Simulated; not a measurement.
# Li6Pb2Rh2, a composed functional: a self-consistent calculation at fixed positions

Program: an electronic-structure code (development build), plane waves with its own PAW datasets. The cell is a known structure type with other elements put in, at an estimated volume. It was generated, and needn't be a real material.

## Input

Lengths are in Å, energies in eV and positions fractional. Keys for the starting density, mixing and convergence are left out.

```yaml
crystal:
  lattice:
    - [0.0, 6.28458626, 0.0]
    - [6.28458626, 0.0, 0.0]
    - [3.14229313, 3.14229313, -4.44405935]
  atoms:
    - { symbol: Li, position: [0.25, 0.2312, 0.5] }
    - { symbol: Li, position: [0.75, 0.7688, 0.5] }
    - { symbol: Li, position: [0.25941, 0.25941, 0.98118] }
    - { symbol: Li, position: [0.24059, 0.74059, 0.01882] }
    - { symbol: Li, position: [0.74059, 0.74059, 0.01882] }
    - { symbol: Li, position: [0.75941, 0.25941, 0.98118] }
    - { symbol: Pb, position: [0.25, 0.74967, 0.5] }
    - { symbol: Pb, position: [0.75, 0.25033, 0.5] }
    - { symbol: Rh, position: [0.0, 0.0, 0.0] }
    - { symbol: Rh, position: [0.5, 0.5, 0.0] }
kpoints:
  mp_grid: { grid: [4, 4, 4], shift: [0.0, 0.0, 0.0] }
magnetization:
  spin_polarized: false
scf:
  occupations: { method: fermi_dirac }
  lower_state_search: "off"
hamiltonian:
  pseudopotentials: { kind: paw }
  xc:
    exchange: { pbe: { weight: 1.0, kappa: 1.057, mu: 0.2493 } }
    correlation: pbesol
basis:
  ecutwfc: 420
```

## Result

- Free energy: -38073.3504 eV per cell, -3807.3350 eV per atom (its zero depends on the PAW datasets)
- Energy extrapolated to zero smearing: -38073.2598 eV per cell
- Valence electrons: 80
- k-points at the start of the run: 18
- Spin: not polarised

Electrons near each atom are the smooth valence density's integral over a sphere (radii in Å: Li 1.40, Pb 1.40, Rh 1.40). The spheres may overlap, only waves up to 11 Å⁻¹ are summed, and the values aren't ionic charges.

| Atom | Electrons |
|---|---|
| Li 1 | 3.29 |
| Li 2 | 3.29 |
| Li 3 | 3.29 |
| Li 4 | 3.29 |
| Li 5 | 3.29 |
| Li 6 | 3.29 |
| Pb 7 | 11.96 |
| Pb 8 | 11.96 |
| Rh 9 | 16.37 |
| Rh 10 | 16.37 |

Long-wave Fourier components of the smooth valence density, as its integral over the cell times exp(-iG·r), in electrons:

| h k l | d, Å | Re | Im |
|---|---|---|---|
| 0 1 0 | 5.131 | -0.05 | 0.00 |
| 0 1 1 | 5.131 | 0.05 | 0.00 |
| 0 0 1 | 4.444 | 11.7 | 0.00 |
| 1 1 1 | 4.444 | 11.7 | 0.00 |
| 1 -1 0 | 4.444 | 11.7 | 0.00 |
| 1 1 0 | 3.142 | 34.3 | 0.00 |
| 1 1 2 | 3.142 | 34.3 | 0.00 |
| 1 -1 1 | 3.142 | 34.3 | 0.00 |
| 1 -1 -1 | 3.142 | 34.3 | 0.00 |
| 0 2 1 | 3.142 | 34.2 | 0.00 |
| 2 0 1 | 3.142 | 34.3 | 0.00 |
| 0 1 2 | 2.680 | 1.59 | 0.00 |
| 0 1 -1 | 2.680 | -1.59 | 0.00 |
| 1 2 1 | 2.680 | 0.86 | 0.00 |

This state isn't known to be the ground state.
